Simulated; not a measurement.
# Li2Cu4S8Cd2, PBE: a self-consistent calculation at fixed positions

Program: an electronic-structure code (development build), plane waves with its own PAW datasets. The cell is disordered. It was generated, and needn't be a real material.

## Input

Lengths are in Å, energies in eV and positions fractional. Keys for the starting density, mixing and convergence are left out.

```yaml
crystal:
  lattice:
    - [7.125823, 0.247551, 0.40875]
    - [1.420314, 6.666375, -0.96459]
    - [0.307269, -0.956705, 7.428256]
  atoms:
    - { symbol: Li, position: [0.237017, 0.228434, 0.760139] }
    - { symbol: Li, position: [0.442427, 0.381514, 0.21236] }
    - { symbol: Cu, position: [0.259599, 0.876745, 0.338856] }
    - { symbol: Cu, position: [0.853355, 0.257647, 0.983565] }
    - { symbol: Cu, position: [0.585565, 0.604883, 0.536934] }
    - { symbol: Cu, position: [0.605745, 0.965423, 0.964231] }
    - { symbol: S, position: [0.287625, 0.612963, 0.950416] }
    - { symbol: S, position: [0.212391, 0.831099, 0.71852] }
    - { symbol: S, position: [0.209827, 0.104464, 0.079564] }
    - { symbol: S, position: [0.626775, 0.664258, 0.147805] }
    - { symbol: S, position: [0.573782, 0.022627, 0.444446] }
    - { symbol: S, position: [0.890217, 0.131497, 0.499335] }
    - { symbol: S, position: [0.162468, 0.302175, 0.428878] }
    - { symbol: S, position: [0.586007, 0.325671, 0.748012] }
    - { symbol: Cd, position: [0.931128, 0.602414, 0.747346] }
    - { symbol: Cd, position: [0.005735, 0.588347, 0.23461] }
kpoints:
  mp_grid: { grid: [3, 3, 3], shift: [0.0, 0.0, 0.5] }
magnetization:
  spin_polarized: false
scf:
  occupations: { method: fermi_dirac }
  lower_state_search: "off"
hamiltonian:
  pseudopotentials: { kind: paw }
  xc: pbe
basis:
  ecutwfc: 420
```

## Result

- Free energy: -50630.4126 eV per cell, -3164.4008 eV per atom (its zero depends on the PAW datasets)
- Energy extrapolated to zero smearing: -50630.2949 eV per cell
- Valence electrons: 170
- k-points at the start of the run: 14
- Spin: not polarised

Electrons near each atom are the smooth valence density's integral over a sphere (radii in Å: Li 1.40, Cu 1.40, S 1.32, Cd 1.40). The spheres may overlap, only waves up to 11 Å⁻¹ are summed, and the values aren't ionic charges.

| Atom | Electrons |
|---|---|
| Li 1 | 2.53 |
| Li 2 | 2.47 |
| Cu 3 | 18.05 |
| Cu 4 | 18.00 |
| Cu 5 | 17.94 |
| Cu 6 | 17.99 |
| S 7 | 5.06 |
| S 8 | 5.01 |
| S 9 | 5.05 |
| S 10 | 5.05 |
| S 11 | 4.98 |
| S 12 | 5.00 |
| S 13 | 5.13 |
| S 14 | 5.01 |
| Cd 15 | 18.56 |
| Cd 16 | 18.55 |

Long-wave Fourier components of the smooth valence density, as its integral over the cell times exp(-iG·r), in electrons:

| h k l | d, Å | Re | Im |
|---|---|---|---|
| 0 0 1 | 7.155 | 7.40 | -3.87 |
| 1 0 0 | 6.857 | 8.29 | 12.7 |
| 0 1 0 | 6.420 | -11.6 | 20.9 |
| 0 1 -1 | 5.643 | 5.56 | -11.1 |
| 1 1 0 | 5.464 | -12.0 | -21.7 |
| 1 0 1 | 5.406 | -14.8 | 12.9 |
| 1 1 -1 | 4.601 | -5.53 | 17.8 |
| 1 0 -1 | 4.594 | 32.1 | 21.6 |
| 0 1 1 | 4.219 | 19.7 | -28.4 |
| 1 -1 0 | 4.168 | -36.0 | -6.40 |
| 1 -1 1 | 4.148 | -29.8 | 28.0 |
| 1 1 1 | 4.123 | -17.1 | 12.1 |
| 0 1 -2 | 3.589 | 24.9 | -50.8 |
| 0 0 2 | 3.578 | 8.31 | 12.2 |

This state isn't known to be the ground state.
